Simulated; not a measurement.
# NbF6In2Tb, a composed functional: a self-consistent calculation at fixed positions

Program: an electronic-structure code (development build), plane waves with its own PAW datasets. The cell is a slab in vacuum. It was generated, and needn't be a real material.

## Input

Lengths are in Å, energies in eV and positions fractional. Keys for the starting density, mixing and convergence are left out.

```yaml
crystal:
  lattice:
    - [5.864496, 0.0, 0.0]
    - [-2.930927, 5.07836, 0.0]
    - [0.0, 0.0, 20.64054027]
  atoms:
    - { symbol: Nb, position: [0.381029, 0.627888, 0.47144285] }
    - { symbol: F, position: [0.200511, 0.334382, 0.41181093] }
    - { symbol: F, position: [0.515499, 0.442197, 0.52025696] }
    - { symbol: F, position: [0.546823, 0.917938, 0.53224186] }
    - { symbol: F, position: [0.234757, 0.815576, 0.42274391] }
    - { symbol: In, position: [0.711324, 0.290789, 0.41342251] }
    - { symbol: In, position: [0.036877, 0.95928, 0.53087855] }
    - { symbol: F, position: [0.681871, 0.790484, 0.42025189] }
    - { symbol: F, position: [0.066156, 0.467387, 0.52419846] }
    - { symbol: Tb, position: [0.703399, 0.290182, 0.58818907] }
kpoints:
  mp_grid: { grid: [4, 4, 1], shift: [0.0, 0.0, 0.0] }
magnetization:
  spin_polarized: false
scf:
  occupations: { method: fermi_dirac }
hamiltonian:
  pseudopotentials: { kind: paw }
  xc: { exchange: r2scan, correlation: pbesol }
efield:
  axis: 3
  dipole_correction: true
basis:
  ecutwfc: 500
```

## Result

- Free energy: -30646.0062 eV per cell, -3064.6006 eV per atom (its zero depends on the PAW datasets)
- Energy extrapolated to zero smearing: -30645.7821 eV per cell
- Valence electrons: 100
- k-points at the start of the run: 10
- Spin: not polarised

Electrons near each atom are the smooth valence density's integral over a sphere (radii in Å: Nb 1.40, F 0.96, In 1.40, Tb 1.40). The spheres may overlap, only waves up to 11 Å⁻¹ are summed, and the values aren't ionic charges.

| Atom | Electrons |
|---|---|
| Nb 1 | 12.38 |
| F 2 | 6.77 |
| F 3 | 6.85 |
| F 4 | 6.84 |
| F 5 | 6.76 |
| In 6 | 11.22 |
| In 7 | 11.33 |
| F 8 | 6.80 |
| F 9 | 6.83 |
| Tb 10 | 16.83 |

Long-wave Fourier components of the smooth valence density, as its integral over the cell times exp(-iG·r), in electrons:

| h k l | d, Å | Re | Im |
|---|---|---|---|
| 0 0 1 | 20.640 | -90.8 | -3.52 |
| 0 0 2 | 10.320 | 66.4 | 5.59 |
| 0 0 3 | 6.880 | -35.1 | -4.90 |
| 0 0 4 | 5.160 | 6.02 | 0.94 |
| 1 0 0 | 5.079 | -10.6 | 8.61 |
| 0 1 0 | 5.078 | -8.86 | -8.84 |
| 1 -1 0 | 5.078 | -12.8 | 3.29 |
| 1 0 1 | 4.932 | 2.86 | -5.07 |
| 1 0 -1 | 4.932 | 16.2 | -7.05 |
| 0 1 1 | 4.931 | 13.9 | 7.61 |
| 0 1 -1 | 4.931 | 1.98 | 4.33 |
| 1 -1 1 | 4.931 | 16.4 | -7.52 |
| 1 -1 -1 | 4.931 | 4.09 | -0.74 |
| 1 0 2 | 4.557 | 4.61 | -2.64 |

This state isn't known to be the ground state.
